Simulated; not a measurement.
# MnNi, PBE: a self-consistent calculation at fixed positions

Program: an electronic-structure code (development build), plane waves with its own PAW datasets. The cell is a known structure type with other elements put in, at an estimated volume. It was generated, and needn't be a real material.

## Input

Lengths are in Å, energies in eV and positions fractional. Keys for the starting density, mixing and convergence are left out.

```yaml
crystal:
  lattice:
    - [2.63419076, 0.0, 0.0]
    - [-1.31709538, 2.28127611, 0.0]
    - [0.0, 0.0, 4.26738903]
  atoms:
    - { symbol: Mn, position: [0.333333333, 0.666666667, 0.25], spin: 3.4, spin_axis: [0.0, 0.0, 1.0] }
    - { symbol: Ni, position: [0.666666667, 0.333333333, 0.75], spin: 1.51, spin_axis: [0.82324, 0.0, 0.5677] }
kpoints:
  mp_grid: { grid: [8, 8, 4], shift: [0.0, 0.0, 0.5] }
magnetization:
  noncollinear: true
  spin_orbit: false
scf:
  occupations: { method: fermi_dirac }
hamiltonian:
  pseudopotentials: { kind: paw }
  xc: pbe
basis:
  ecutwfc: 420
```

## Result

The moments were held by a constraint that the input above leaves out: spin_locking {"lock_directions": true}.

- Free energy: -9738.1353 eV per cell, -4869.0677 eV per atom (its zero depends on the PAW datasets)
- Energy extrapolated to zero smearing: -9738.0765 eV per cell
- Valence electrons: 33
- k-points at the start of the run: 20
- Spin: spinor wavefunctions
- Total spin moment of the cell: about (0.4, 0.0, 3.6) μB

Electrons near each atom are the smooth valence density's integral over a sphere (radii in Å: Mn 1.40, Ni 1.38). The spheres may overlap, only waves up to 11 Å⁻¹ are summed, and the values aren't ionic charges. The spin moments are the program's own, under a smooth weight round each atom that overlaps its neighbours', so an atom can show some of a neighbour's spin and they needn't add up to the total.

| Atom | Electrons | Spin moment (x, y, z), μB |
|---|---|---|
| Mn 1 | 14.57 | 0.00, 0.00, 3.00 |
| Ni 2 | 17.65 | 0.46, 0.00, 0.37 |

Long-wave Fourier components of the smooth valence density, as the integral over the cell of the density times exp(-iG·r), in electrons:

| h k l | d, Å | Re | Im |
|---|---|---|---|
| 0 0 1 | 4.267 | 0.00 | 3.21 |
| 0 1 0 | 2.281 | -10.0 | -2.69 |
| 1 0 0 | 2.281 | -10.0 | 2.69 |
| 1 -1 0 | 2.281 | -10.0 | -2.69 |
| 0 0 2 | 2.134 | -18.9 | 0.00 |
| 0 1 1 | 2.012 | 15.6 | -1.46 |
| 0 1 -1 | 2.012 | -15.6 | 1.46 |
| 1 0 1 | 2.012 | -15.6 | -1.46 |
| 1 0 -1 | 2.012 | 15.6 | 1.46 |
| 1 -1 1 | 2.012 | 15.6 | -1.46 |
| 1 -1 -1 | 2.012 | -15.6 | 1.46 |
| 0 1 2 | 1.558 | 6.89 | 2.28 |
| 0 1 -2 | 1.558 | 6.89 | 2.28 |
| 1 0 2 | 1.558 | 6.89 | -2.28 |
